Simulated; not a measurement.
# Rh2CB2Y, PBE: a self-consistent calculation at fixed positions

Program: an electronic-structure code (development build), plane waves with its own PAW datasets. The cell is a known structure type with other elements put in, then strained and with its atoms displaced. It was generated, and needn't be a real material.

## Input

Lengths are in Å, energies in eV and positions fractional. Keys for the starting density, mixing and convergence are left out.

```yaml
crystal:
  lattice:
    - [-0.002369, 3.652899, -0.009494]
    - [3.661962, -0.002369, 0.013331]
    - [1.81186, 1.838038, -4.907422]
  atoms:
    - { symbol: Rh, position: [0.729073, 0.285107, 0.494995] }
    - { symbol: Rh, position: [0.270196, 0.728028, 0.501007] }
    - { symbol: C, position: [0.00367, 0.035102, 0.982746] }
    - { symbol: B, position: [0.156923, 0.174862, 0.703826] }
    - { symbol: B, position: [0.833635, 0.851005, 0.28085] }
    - { symbol: "Y", position: [0.532916, 0.511633, 0.994562] }
kpoints:
  mp_grid: { grid: [5, 5, 4], shift: [0.0, 0.0, 0.5] }
magnetization:
  spin_polarized: false
scf:
  occupations: { method: fermi_dirac }
  lower_state_search: "off"
hamiltonian:
  pseudopotentials: { kind: paw }
  xc: pbe
basis:
  ecutwfc: 420
```

## Result

- Free energy: -17218.8126 eV per cell, -2869.8021 eV per atom (its zero depends on the PAW datasets)
- Energy extrapolated to zero smearing: -17218.7815 eV per cell
- Valence electrons: 55
- k-points at the start of the run: 50
- Spin: not polarised

Electrons near each atom are the smooth valence density's integral over a sphere (radii in Å: Rh 1.40, C 1.06, B 1.15, Y 1.40). The spheres may overlap, only waves up to 11 Å⁻¹ are summed, and the values aren't ionic charges.

| Atom | Electrons |
|---|---|
| Rh 1 | 17.15 |
| Rh 2 | 17.18 |
| C 3 | 4.42 |
| B 4 | 4.15 |
| B 5 | 3.83 |
| Y 6 | 9.03 |

Long-wave Fourier components of the smooth valence density, as its integral over the cell times exp(-iG·r), in electrons:

| h k l | d, Å | Re | Im |
|---|---|---|---|
| 0 0 1 | 4.909 | -18.1 | 0.22 |
| 0 1 0 | 3.439 | -5.89 | -0.14 |
| 1 0 1 | 3.429 | 2.65 | 1.55 |
| 0 1 1 | 3.423 | 2.86 | -0.25 |
| 1 0 0 | 3.418 | -4.49 | 1.23 |
| 1 -1 0 | 2.588 | -9.18 | -0.70 |
| 1 1 1 | 2.584 | -10.2 | -0.86 |
| 0 0 2 | 2.455 | 21.7 | 0.98 |
| 0 1 -1 | 2.449 | -0.57 | -0.17 |
| 1 0 2 | 2.444 | -6.66 | 0.66 |
| 0 1 2 | 2.431 | -6.18 | 0.06 |
| 1 0 -1 | 2.431 | -1.88 | 0.69 |
| 1 -1 1 | 2.298 | 20.2 | 1.00 |
| 1 1 0 | 2.288 | 20.5 | -2.04 |

This state isn't known to be the ground state.
